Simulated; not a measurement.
# Mo2B2Al2, HSE06: a self-consistent calculation at fixed positions

Program: an electronic-structure code (development build), plane waves with its own PAW datasets. The cell is a crystal's, with a point defect. It was generated, and needn't be a real material.

## Input

Lengths are in Å, energies in eV and positions fractional. Keys for the starting density, mixing and convergence are left out.

```yaml
crystal:
  lattice:
    - [3.233088, -0.044628, 0.051689]
    - [1.713663, -7.047979, 0.166956]
    - [-0.049993, 0.062715, -3.137523]
  atoms:
    - { symbol: Mo, position: [0.399169, 0.180571, 0.768561], spin: 2.0 }
    - { symbol: Mo, position: [0.574606, 0.830916, 0.244195], spin: 2.0 }
    - { symbol: B, position: [0.200357, 0.597169, 0.744969] }
    - { symbol: Al, position: [0.79035, 0.389692, 0.24245] }
    - { symbol: B, position: [0.95139, 0.075934, 0.257047] }
    - { symbol: Al, position: [0.021687, 0.932165, 0.766213] }
kpoints:
  mp_grid: { grid: [4, 2, 4], shift: [0, 0, 0] }
magnetization:
  spin_polarized: true
scf:
  occupations: { method: fermi_dirac }
hamiltonian:
  pseudopotentials: { kind: paw }
  xc: hse06
basis:
  ecutwfc: 420
```

## Result

The hybrid ran on the mesh above. Its free energy and density were then corrected to a 6×3×6 mesh, by adding the change that a PBE run showed between the two meshes.

- Free energy: -11300.5861 eV per cell, -1883.4310 eV per atom (its zero depends on the PAW datasets)
- Valence electrons: 40
- k-points at the start of the run: 20
- Spin: collinear, with every site's spin moment under 0.01 μB

Electrons near each atom are the smooth valence density's integral over a sphere (radii in Å: Mo 1.40, B 1.15, Al 1.40). The spheres may overlap, only waves up to 11 Å⁻¹ are summed, and the values aren't ionic charges.

| Atom | Electrons |
|---|---|
| Mo 1 | 13.13 |
| Mo 2 | 13.13 |
| B 3 | 2.29 |
| Al 4 | 2.31 |
| B 5 | 3.49 |
| Al 6 | 4.34 |

Long-wave Fourier components of the smooth valence density, as the integral over the cell of the density times exp(-iG·r), in electrons:

| h k l | d, Å | Re | Im |
|---|---|---|---|
| 0 1 0 | 7.020 | 11.9 | -0.60 |
| 0 2 0 | 3.510 | -8.02 | -0.58 |
| 1 1 0 | 3.167 | -11.0 | 0.07 |
| 0 0 1 | 3.135 | 1.28 | -0.07 |
| 1 0 0 | 3.131 | -11.0 | -1.50 |
| 0 1 -1 | 2.905 | -10.9 | 1.35 |
| 0 1 1 | 2.821 | 11.6 | -2.42 |
| 1 2 0 | 2.693 | 1.20 | -1.07 |
| 1 -1 0 | 2.626 | 1.12 | 1.30 |
| 0 2 -1 | 2.385 | -9.85 | 0.56 |
| 0 3 0 | 2.340 | -10.6 | 1.19 |
| 0 2 1 | 2.293 | 8.17 | -1.04 |
| 1 1 -1 | 2.273 | 5.58 | 1.01 |
| 1 0 -1 | 2.239 | -6.88 | -0.16 |

This state isn't known to be the ground state.
